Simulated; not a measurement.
# Br2, PBE: a self-consistent calculation at fixed positions

Program: an electronic-structure code (development build), plane waves with its own PAW datasets. The system is an isolated atom, molecule or cluster in a periodic box.

## Input

Lengths are in Å, energies in eV and positions fractional. Keys for the starting density, mixing and convergence are left out.

```yaml
crystal:
  lattice:
    - [12.885424, 0.0, 0.0]
    - [0.0, 12.885424, 0.0]
    - [0.0, 0.0, 12.885424]
  atoms:
    - { symbol: Br, position: [0.5, 0.5, 0.40345367], spin: 0.32 }
    - { symbol: Br, position: [0.5, 0.5, 0.59654633], spin: -0.32 }
kpoints:
  mp_grid: { grid: [1, 1, 1], shift: [0.0, 0.0, 0.0] }
magnetization:
  spin_polarized: true
scf:
  occupations: { method: gaussian, width: 0.0291 }
hamiltonian:
  pseudopotentials: { kind: paw }
  xc: pbe
basis:
  ecutwfc: 420
total_charge: 1
```

## Result

- Free energy: -5557.2054 eV per cell, -2778.6027 eV per atom (its zero depends on the PAW datasets)
- Valence electrons: 13
- Spin: collinear
- Total spin moment of the cell: about -1.0 μB

Electrons near each atom are the smooth valence density's integral over a sphere (radii in Å: Br 1.40). The spheres may overlap, only waves up to 11 Å⁻¹ are summed, and the values aren't ionic charges. The spin moments are the program's own, from other spheres that don't overlap.

| Atom | Electrons | Spin moment, μB |
|---|---|---|
| Br 1 | 5.60 | -0.33 |
| Br 2 | 5.60 | -0.33 |

Long-wave Fourier components of the smooth valence density, as its integral over the cell times exp(-iG·r), in electrons:

| h k l | d, Å | Re | Im |
|---|---|---|---|
| 0 0 1 | 12.885 | -10.3 | 0.00 |
| 0 1 0 | 12.885 | -12.4 | 0.00 |
| 1 0 0 | 12.885 | -12.4 | 0.00 |
| 0 1 1 | 9.111 | 9.82 | 0.00 |
| 0 1 -1 | 9.111 | 9.82 | 0.00 |
| 1 0 1 | 9.111 | 9.82 | 0.00 |
| 1 0 -1 | 9.111 | 9.82 | 0.00 |
| 1 1 0 | 9.111 | 11.8 | 0.00 |
| 1 -1 0 | 9.111 | 11.8 | 0.00 |
| 1 1 1 | 7.439 | -9.36 | 0.00 |
| 1 1 -1 | 7.439 | -9.36 | 0.00 |
| 1 -1 1 | 7.439 | -9.36 | 0.00 |
| 1 -1 -1 | 7.439 | -9.36 | 0.00 |
| 0 0 2 | 6.443 | 4.07 | 0.00 |

This state isn't known to be the ground state.
